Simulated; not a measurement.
# Si2LuRh2, PBEsol: a self-consistent calculation at fixed positions

Program: an electronic-structure code (development build), plane waves with its own PAW datasets. The cell matches entry 1521572 of the Crystallography Open Database, at 1.028 times its volume per atom.

## Input

Lengths are in Å, energies in eV and positions fractional. Keys for the starting density, mixing and convergence are left out.

```yaml
crystal:
  lattice:
    - [-2.02084616, 2.02084616, 4.9600294]
    - [2.02084616, -2.02084616, 4.9600294]
    - [2.02084616, 2.02084616, -4.9600294]
  atoms:
    - { symbol: Si, position: [0.362, 0.362, 0.0] }
    - { symbol: Si, position: [0.638, 0.638, 0.0] }
    - { symbol: Lu, position: [0.0, 0.0, 0.0] }
    - { symbol: Rh, position: [0.75, 0.25, 0.5] }
    - { symbol: Rh, position: [0.25, 0.75, 0.5] }
kpoints:
  mp_grid: { grid: [5, 5, 6], shift: [0.0, 0.0, 0.5] }
magnetization:
  spin_polarized: false
scf:
  occupations: { method: fermi_dirac, width: 0.0527 }
  lower_state_search: "off"
hamiltonian:
  pseudopotentials: { kind: paw }
  xc: pbesol
basis:
  ecutwfc: 420
```

## Result

- Free energy: -28537.0806 eV per cell, -5707.4161 eV per atom (its zero depends on the PAW datasets)
- Energy extrapolated to zero smearing: -28537.0681 eV per cell
- Valence electrons: 67
- k-points at the start of the run: 45
- Spin: not polarised

Electrons near each atom are the smooth valence density's integral over a sphere (radii in Å: Si 1.40, Lu 1.40, Rh 1.40). The spheres may overlap, only waves up to 11 Å⁻¹ are summed, and the values aren't ionic charges.

| Atom | Electrons |
|---|---|
| Si 1 | 4.06 |
| Si 2 | 4.06 |
| Lu 3 | 22.78 |
| Rh 4 | 16.77 |
| Rh 5 | 16.77 |

Long-wave Fourier components of the smooth valence density, as its integral over the cell times exp(-iG·r), in electrons:

| h k l | d, Å | Re | Im |
|---|---|---|---|
| 1 1 -1 | 4.960 | -7.96 | 0.00 |
| 0 1 0 | 3.743 | 16.9 | 0.00 |
| 0 1 -1 | 3.743 | 16.9 | 0.00 |
| 1 0 0 | 3.743 | 16.9 | 0.00 |
| 1 0 -1 | 3.743 | 16.9 | 0.00 |
| 0 0 1 | 2.858 | -2.12 | 0.00 |
| 1 -1 0 | 2.858 | -2.12 | 0.00 |
| 1 2 -2 | 2.559 | 16.5 | 0.00 |
| 1 2 -1 | 2.559 | 16.5 | 0.00 |
| 2 1 -1 | 2.559 | 16.5 | 0.00 |
| 2 1 -2 | 2.559 | 16.5 | 0.00 |
| 2 2 -2 | 2.480 | 31.7 | 0.00 |
| 0 2 -1 | 2.476 | 32.6 | 0.00 |
| 1 1 0 | 2.476 | 32.6 | 0.00 |

This state isn't known to be the ground state.
